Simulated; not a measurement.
# Ir2S2, PBE: a self-consistent calculation at fixed positions

Program: an electronic-structure code (development build), plane waves with its own PAW datasets. The cell is a known structure type with other elements put in, at an estimated volume. It was generated, and needn't be a real material.

## Input

Lengths are in Å, energies in eV and positions fractional. Keys for the starting density, mixing and convergence are left out.

```yaml
crystal:
  lattice:
    - [3.60791563, 0.0, 0.0]
    - [-1.80395731, 3.12454906, 0.0]
    - [0.0, 0.0, 5.65961898]
  atoms:
    - { symbol: Ir, position: [0.0, 0.0, 0.0], spin: 1, spin_axis: [0.0, 0.0, 1.0] }
    - { symbol: Ir, position: [0.0, 0.0, 0.5], spin: -1, spin_axis: [0.0, 0.0, 1.0] }
    - { symbol: S, position: [0.33333, 0.66667, 0.275] }
    - { symbol: S, position: [0.66666, 0.33333, 0.775] }
kpoints:
  mp_grid: { grid: [6, 6, 3], shift: [0.0, 0.0, 0.5] }
magnetization:
  noncollinear: true
  spin_orbit: false
scf:
  occupations: { method: fermi_dirac, width: 0.0116 }
hamiltonian:
  pseudopotentials: { kind: paw }
  xc: pbe
basis:
  ecutwfc: 420
```

## Result

- Free energy: -25673.7643 eV per cell, -6418.4411 eV per atom (its zero depends on the PAW datasets)
- Energy extrapolated to zero smearing: -25673.7639 eV per cell
- Valence electrons: 46
- k-points at the start of the run: 14
- Spin: spinor wavefunctions, with every site's spin moment under 0.01 μB

Electrons near each atom are the smooth valence density's integral over a sphere (radii in Å: Ir 1.40, S 1.32). The spheres may overlap, only waves up to 11 Å⁻¹ are summed, and the values aren't ionic charges.

| Atom | Electrons |
|---|---|
| Ir 1 | 16.02 |
| Ir 2 | 16.02 |
| S 3 | 5.54 |
| S 4 | 5.54 |

Long-wave Fourier components of the smooth valence density, as its integral over the cell times exp(-iG·r), in electrons:

| h k l | d, Å | Re | Im |
|---|---|---|---|
| 0 1 0 | 3.124 | 17.9 | 0.00 |
| 1 -1 0 | 3.124 | 17.9 | 0.00 |
| 1 0 0 | 3.124 | 17.9 | 0.00 |
| 0 0 2 | 2.830 | 14.6 | 1.46 |
| 0 1 1 | 2.735 | 3.63 | -0.57 |
| 0 1 -1 | 2.735 | -3.63 | -0.57 |
| 1 0 1 | 2.735 | -3.63 | 0.57 |
| 1 0 -1 | 2.735 | 3.63 | 0.57 |
| 1 -1 1 | 2.735 | 3.63 | -0.57 |
| 1 -1 -1 | 2.735 | -3.63 | -0.57 |
| 0 1 2 | 2.098 | 13.4 | -0.26 |
| 0 1 -2 | 2.098 | 13.4 | 0.26 |
| 1 0 2 | 2.098 | 13.4 | -0.26 |
| 1 0 -2 | 2.098 | 13.4 | 0.26 |

This state isn't known to be the ground state.
